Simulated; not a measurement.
# Zn8Se7, PBE: a self-consistent calculation at fixed positions

Program: an electronic-structure code (development build), plane waves with its own PAW datasets. The cell is a crystal's, with a point defect. It was generated, and needn't be a real material.

## Input

Lengths are in Å, energies in eV and positions fractional. Keys for the starting density, mixing and convergence are left out.

```yaml
crystal:
  lattice:
    - [0.0, 5.6355985, 5.6355985]
    - [5.6355985, 0.0, 5.6355985]
    - [5.6355985, 5.6355985, 0.0]
  atoms:
    - { symbol: Zn, position: [0.0, 0.0, 0.0] }
    - { symbol: Zn, position: [0.0, 0.0, 0.5] }
    - { symbol: Zn, position: [0.0, 0.5, 0.0] }
    - { symbol: Zn, position: [0.013532964, 0.495489012, 0.495489012], spin: 0.25 }
    - { symbol: Zn, position: [0.5, 0.0, 0.0] }
    - { symbol: Zn, position: [0.495489012, 0.013532964, 0.495489012], spin: 0.25 }
    - { symbol: Zn, position: [0.495489012, 0.495489012, 0.013532964], spin: 0.25 }
    - { symbol: Zn, position: [0.495489012, 0.495489012, 0.495489012], spin: 0.25 }
    - { symbol: Se, position: [0.125, 0.125, 0.125] }
    - { symbol: Se, position: [0.125, 0.125, 0.625] }
    - { symbol: Se, position: [0.125, 0.625, 0.125] }
    - { symbol: Se, position: [0.125, 0.625, 0.625] }
    - { symbol: Se, position: [0.625, 0.125, 0.125] }
    - { symbol: Se, position: [0.625, 0.125, 0.625] }
    - { symbol: Se, position: [0.625, 0.625, 0.125] }
kpoints:
  mp_grid: { grid: [3, 3, 3], shift: [0.0, 0.0, 0.0] }
magnetization:
  spin_polarized: true
scf:
  occupations: { method: gaussian, width: 0.0136 }
hamiltonian:
  pseudopotentials: { kind: paw }
  xc: pbe
basis:
  ecutwfc: 420
total_charge: 1
```

## Result

- Free energy: -64850.5523 eV per cell, -4323.3702 eV per atom (its zero depends on the PAW datasets)
- Energy extrapolated to zero smearing: -64850.5519 eV per cell
- Valence electrons: 207
- k-points at the start of the run: 4
- Spin: collinear, with every site's spin moment under 0.01 μB

Electrons near each atom are the smooth valence density's integral over a sphere (radii in Å: Zn 1.40, Se 1.40). The spheres may overlap, only waves up to 11 Å⁻¹ are summed, and the values aren't ionic charges.

| Atom | Electrons |
|---|---|
| Zn 1 | 11.31 |
| Zn 2 | 11.31 |
| Zn 3 | 11.31 |
| Zn 4 | 11.16 |
| Zn 5 | 11.31 |
| Zn 6 | 11.16 |
| Zn 7 | 11.16 |
| Zn 8 | 11.16 |
| Se 9 | 15.12 |
| Se 10 | 15.12 |
| Se 11 | 15.12 |
| Se 12 | 15.12 |
| Se 13 | 15.12 |
| Se 14 | 15.12 |
| Se 15 | 15.12 |

Long-wave Fourier components of the smooth valence density, as its integral over the cell times exp(-iG·r), in electrons:

| h k l | d, Å | Re | Im |
|---|---|---|---|
| 1 1 1 | 6.507 | -10.4 | -12.2 |
| 0 0 1 | 6.507 | 10.4 | -12.2 |
| 0 1 0 | 6.507 | 10.4 | -12.2 |
| 1 0 0 | 6.507 | 10.4 | -12.2 |
| 0 1 1 | 5.636 | 0.00 | 16.6 |
| 1 0 1 | 5.636 | 0.00 | 16.6 |
| 1 1 0 | 5.636 | 0.00 | 16.6 |
| 1 2 1 | 3.985 | 12.6 | 0.00 |
| 2 1 1 | 3.985 | 12.6 | 0.00 |
| 0 1 -1 | 3.985 | -12.6 | 0.00 |
| 1 0 -1 | 3.985 | -12.6 | 0.00 |
| 1 1 2 | 3.985 | 12.6 | 0.00 |
| 1 -1 0 | 3.985 | -12.6 | 0.00 |
| 0 2 1 | 3.398 | -8.14 | -8.82 |

This state isn't known to be the ground state.
